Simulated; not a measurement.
# I2, a composed functional: a self-consistent calculation at fixed positions

Program: an electronic-structure code (development build), plane waves with its own PAW datasets. The system is an isolated atom, molecule or cluster in a periodic box.

## Input

Lengths are in Å, energies in eV and positions fractional. Keys for the starting density, mixing and convergence are left out.

```yaml
crystal:
  lattice:
    - [10.595993, 0.0, 0.0]
    - [0.0, 13.815429, 0.0]
    - [0.0, 0.0, 11.123595]
  atoms:
    - { symbol: I, position: [0.244586, 0.089034, 0.109604] }
    - { symbol: I, position: [0.130998, 0.263491, 0.186226] }
kpoints:
  mp_grid: { grid: [1, 1, 1], shift: [0.0, 0.0, 0.0] }
magnetization:
  spin_polarized: false
scf:
  occupations: { method: fermi_dirac }
  lower_state_search: "off"
hamiltonian:
  pseudopotentials: { kind: paw }
  xc: { exchange: slater, correlation: lda }
basis:
  ecutwfc: 420
```

## Result

- Free energy: -14710.5088 eV per cell, -7355.2544 eV per atom (its zero depends on the PAW datasets)
- Energy extrapolated to zero smearing: -14710.5059 eV per cell
- Valence electrons: 34
- k-points at the start of the run: 1
- Spin: not polarised

Electrons near each atom are the smooth valence density's integral over a sphere (radii in Å: I 1.40). The spheres may overlap, only waves up to 11 Å⁻¹ are summed, and the values aren't ionic charges.

| Atom | Electrons |
|---|---|
| I 1 | 14.96 |
| I 2 | 14.96 |

Long-wave Fourier components of the smooth valence density, as its integral over the cell times exp(-iG·r), in electrons:

| h k l | d, Å | Re | Im |
|---|---|---|---|
| 0 1 0 | 13.815 | 12.6 | -25.3 |
| 0 0 1 | 11.124 | 18.8 | -25.2 |
| 1 0 0 | 10.596 | 11.5 | -28.0 |
| 0 1 1 | 8.664 | -10.0 | -19.9 |
| 0 1 -1 | 8.664 | 29.5 | -5.32 |
| 1 1 0 | 8.408 | -20.2 | -23.2 |
| 1 -1 0 | 8.408 | 19.5 | -1.41 |
| 1 0 1 | 7.672 | -15.7 | -26.3 |
| 1 0 -1 | 7.672 | 24.8 | -6.34 |
| 0 2 0 | 6.908 | -8.40 | -11.2 |
| 1 1 1 | 6.707 | -27.2 | 2.05 |
| 1 1 -1 | 6.707 | 6.31 | -29.2 |
| 1 -1 1 | 6.707 | 12.8 | -20.0 |
| 1 -1 -1 | 6.707 | 8.21 | 9.49 |

This state isn't known to be the ground state.
